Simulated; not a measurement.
# Lu4S8Mg2, PBE: a self-consistent calculation at fixed positions

Program: an electronic-structure code (development build), plane waves with its own PAW datasets. The cell is strained, with displaced atoms. It was generated, and needn't be a real material.

## Input

Lengths are in Å, energies in eV and positions fractional. Keys for the starting density, mixing and convergence are left out.

```yaml
crystal:
  lattice:
    - [-0.033785, 5.425531, 5.464207]
    - [5.477012, -0.008343, 5.438765]
    - [5.537233, 5.46031, -0.068564]
  atoms:
    - { symbol: Lu, position: [0.598135, 0.606652, 0.656603] }
    - { symbol: Lu, position: [0.143284, 0.627141, 0.61028] }
    - { symbol: Lu, position: [0.654873, 0.629474, 0.113523] }
    - { symbol: Lu, position: [0.615334, 0.120067, 0.578865] }
    - { symbol: S, position: [0.412439, 0.376803, 0.347047] }
    - { symbol: S, position: [0.389255, 0.840027, 0.89665] }
    - { symbol: S, position: [0.374886, 0.349902, 0.902824] }
    - { symbol: S, position: [0.892398, 0.370732, 0.816] }
    - { symbol: S, position: [0.895273, 0.376128, 0.344112] }
    - { symbol: S, position: [0.84775, 0.890146, 0.86727] }
    - { symbol: S, position: [0.408716, 0.852045, 0.378429] }
    - { symbol: S, position: [0.876589, 0.845779, 0.424524] }
    - { symbol: Mg, position: [0.983839, 0.979127, 0.011441] }
    - { symbol: Mg, position: [0.232083, 0.271276, 0.281518] }
kpoints:
  mp_grid: { grid: [3, 3, 3], shift: [0.5, 0.5, 0.5] }
magnetization:
  spin_polarized: false
scf:
  occupations: { method: fermi_dirac }
  lower_state_search: "off"
hamiltonian:
  pseudopotentials: { kind: paw }
  xc: pbe
basis:
  ecutwfc: 420
```

## Result

- Free energy: -70017.3378 eV per cell, -5001.2384 eV per atom (its zero depends on the PAW datasets)
- Energy extrapolated to zero smearing: -70017.3378 eV per cell
- Valence electrons: 168
- k-points at the start of the run: 14
- Spin: not polarised

Electrons near each atom are the smooth valence density's integral over a sphere (radii in Å: Lu 1.40, S 1.32, Mg 1.40). The spheres may overlap, only waves up to 11 Å⁻¹ are summed, and the values aren't ionic charges.

| Atom | Electrons |
|---|---|
| Lu 1 | 22.94 |
| Lu 2 | 22.82 |
| Lu 3 | 22.92 |
| Lu 4 | 22.95 |
| S 5 | 5.58 |
| S 6 | 5.43 |
| S 7 | 5.36 |
| S 8 | 5.41 |
| S 9 | 5.47 |
| S 10 | 5.47 |
| S 11 | 5.44 |
| S 12 | 5.55 |
| Mg 13 | 8.95 |
| Mg 14 | 9.33 |

Long-wave Fourier components of the smooth valence density, as its integral over the cell times exp(-iG·r), in electrons:

| h k l | d, Å | Re | Im |
|---|---|---|---|
| 0 0 1 | 6.397 | -25.5 | 19.9 |
| 1 0 0 | 6.343 | -25.5 | 22.6 |
| 0 1 0 | 6.304 | -25.8 | 24.0 |
| 1 1 1 | 6.291 | -18.2 | -21.8 |
| 0 1 1 | 5.523 | -7.61 | 2.56 |
| 1 1 0 | 5.485 | 0.43 | 2.96 |
| 1 0 1 | 5.447 | 5.77 | 2.11 |
| 1 0 -1 | 3.926 | 13.9 | 11.0 |
| 1 1 2 | 3.888 | 10.2 | 18.1 |
| 0 1 -1 | 3.880 | 15.6 | 9.83 |
| 1 -1 0 | 3.869 | 15.3 | 3.38 |
| 1 2 1 | 3.859 | 16.3 | -16.0 |
| 2 1 1 | 3.850 | 13.1 | 0.84 |
| 0 1 2 | 3.347 | 48.6 | 30.6 |

This state isn't known to be the ground state.
